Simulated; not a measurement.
# KBrO3, r2SCAN: a self-consistent calculation at fixed positions

Program: an electronic-structure code (development build), plane waves with its own PAW datasets. The cell is strained, with displaced atoms. It was generated, and needn't be a real material.

## Input

Lengths are in Å, energies in eV and positions fractional. Keys for the starting density, mixing and convergence are left out.

```yaml
crystal:
  lattice:
    - [4.464738, 0.070293, -0.055107]
    - [0.381568, 4.407623, -0.116358]
    - [0.261163, 0.17972, 4.377792]
  atoms:
    - { symbol: K, position: [0.966139, 0.001042, 0.968202] }
    - { symbol: Br, position: [0.50721, 0.507728, 0.513831] }
    - { symbol: O, position: [0.575385, 0.589858, 0.134511] }
    - { symbol: O, position: [0.128442, 0.604516, 0.604175] }
    - { symbol: O, position: [0.564523, 0.138988, 0.578274] }
kpoints:
  mp_grid: { grid: [4, 4, 4], shift: [0.0, 0.0, 0.5] }
magnetization:
  spin_polarized: false
scf:
  occupations: { method: cold, width: 0.1534 }
  lower_state_search: "off"
hamiltonian:
  pseudopotentials: { kind: paw }
  xc: r2scan
basis:
  ecutwfc: 500
```

## Result

- Free energy: -6036.1749 eV per cell, -1207.2350 eV per atom (its zero depends on the PAW datasets)
- Energy extrapolated to zero smearing: -6036.1749 eV per cell
- Valence electrons: 34
- k-points at the start of the run: 32
- Spin: not polarised

Electrons near each atom are the smooth valence density's integral over a sphere (radii in Å: K 1.40, Br 1.40, O 0.95). The spheres may overlap, only waves up to 11 Å⁻¹ are summed, and the values aren't ionic charges.

| Atom | Electrons |
|---|---|
| K 1 | 7.87 |
| Br 2 | 7.84 |
| O 3 | 5.68 |
| O 4 | 5.68 |
| O 5 | 5.76 |

Long-wave Fourier components of the smooth valence density, as the integral over the cell of the density times exp(-iG·r), in electrons:

| h k l | d, Å | Re | Im |
|---|---|---|---|
| 1 0 0 | 4.438 | -3.63 | 2.30 |
| 0 1 0 | 4.402 | -2.85 | 2.24 |
| 0 0 1 | 4.384 | -3.03 | 3.46 |
| 1 1 0 | 3.297 | 8.79 | 5.96 |
| 1 0 1 | 3.193 | 8.86 | 7.20 |
| 0 1 1 | 3.130 | 7.31 | 5.13 |
| 0 1 -1 | 3.083 | 3.53 | -0.54 |
| 1 0 -1 | 3.049 | 3.41 | -0.40 |
| 1 -1 0 | 2.978 | 3.32 | 0.15 |
| 1 1 1 | 2.694 | -1.90 | -9.17 |
| 1 1 -1 | 2.579 | 12.0 | -6.41 |
| 1 -1 1 | 2.487 | 11.5 | -3.62 |
| 1 -1 -1 | 2.440 | 10.2 | 7.90 |
| 2 0 0 | 2.219 | 8.48 | -7.49 |

This state isn't known to be the ground state.
